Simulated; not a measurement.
# Lu2SO2, r2SCAN: a self-consistent calculation at fixed positions

Program: an electronic-structure code (development build), plane waves with its own PAW datasets. The cell is a known structure type with other elements put in, at an estimated volume. It was generated, and needn't be a real material.

## Input

Lengths are in Å, energies in eV and positions fractional. Keys for the starting density, mixing and convergence are left out.

```yaml
crystal:
  lattice:
    - [1.937087, 3.355131, 0.0]
    - [-1.937087, 3.355131, 0.0]
    - [0.0, 0.0, 6.697673]
  atoms:
    - { symbol: Lu, position: [0.3333, 0.3334, 0.29] }
    - { symbol: Lu, position: [0.6667, 0.6666, 0.71] }
    - { symbol: S, position: [0.0, 0.0, 0.0] }
    - { symbol: O, position: [0.3333, 0.3334, 0.64] }
    - { symbol: O, position: [0.6667, 0.6666, 0.36] }
kpoints:
  mp_grid: { grid: [5, 5, 3], shift: [0.0, 0.0, 0.5] }
magnetization:
  spin_polarized: false
scf:
  occupations: { method: fermi_dirac }
  lower_state_search: "off"
hamiltonian:
  pseudopotentials: { kind: paw }
  xc: r2scan
basis:
  ecutwfc: 500
```

## Result

- Free energy: -31541.9364 eV per cell, -6308.3873 eV per atom (its zero depends on the PAW datasets)
- Energy extrapolated to zero smearing: -31541.9364 eV per cell
- Valence electrons: 68
- k-points at the start of the run: 24
- Spin: not polarised

Electrons near each atom are the smooth valence density's integral over a sphere (radii in Å: Lu 1.40, S 1.32, O 0.95). The spheres may overlap, only waves up to 11 Å⁻¹ are summed, and the values aren't ionic charges.

| Atom | Electrons |
|---|---|
| Lu 1 | 22.82 |
| Lu 2 | 22.82 |
| S 3 | 5.39 |
| O 4 | 5.72 |
| O 5 | 5.72 |

Long-wave Fourier components of the smooth valence density, as its integral over the cell times exp(-iG·r), in electrons:

| h k l | d, Å | Re | Im |
|---|---|---|---|
| 0 0 1 | 6.698 | -13.3 | 0.00 |
| 0 1 0 | 3.355 | -20.0 | 0.00 |
| 1 0 0 | 3.355 | -20.0 | 0.00 |
| 1 1 0 | 3.355 | -20.0 | 0.00 |
| 0 0 2 | 3.349 | -30.5 | 0.00 |
| 0 1 1 | 3.000 | -12.7 | 0.00 |
| 0 1 -1 | 3.000 | 32.6 | 0.00 |
| 1 1 1 | 3.000 | 32.6 | 0.00 |
| 1 1 -1 | 3.000 | -12.7 | 0.00 |
| 1 0 1 | 3.000 | -12.7 | 0.00 |
| 1 0 -1 | 3.000 | 32.6 | 0.00 |
| 0 1 2 | 2.370 | 21.0 | 0.00 |
| 0 1 -2 | 2.370 | 9.18 | 0.00 |
| 1 0 2 | 2.370 | 21.0 | 0.00 |

This state isn't known to be the ground state.
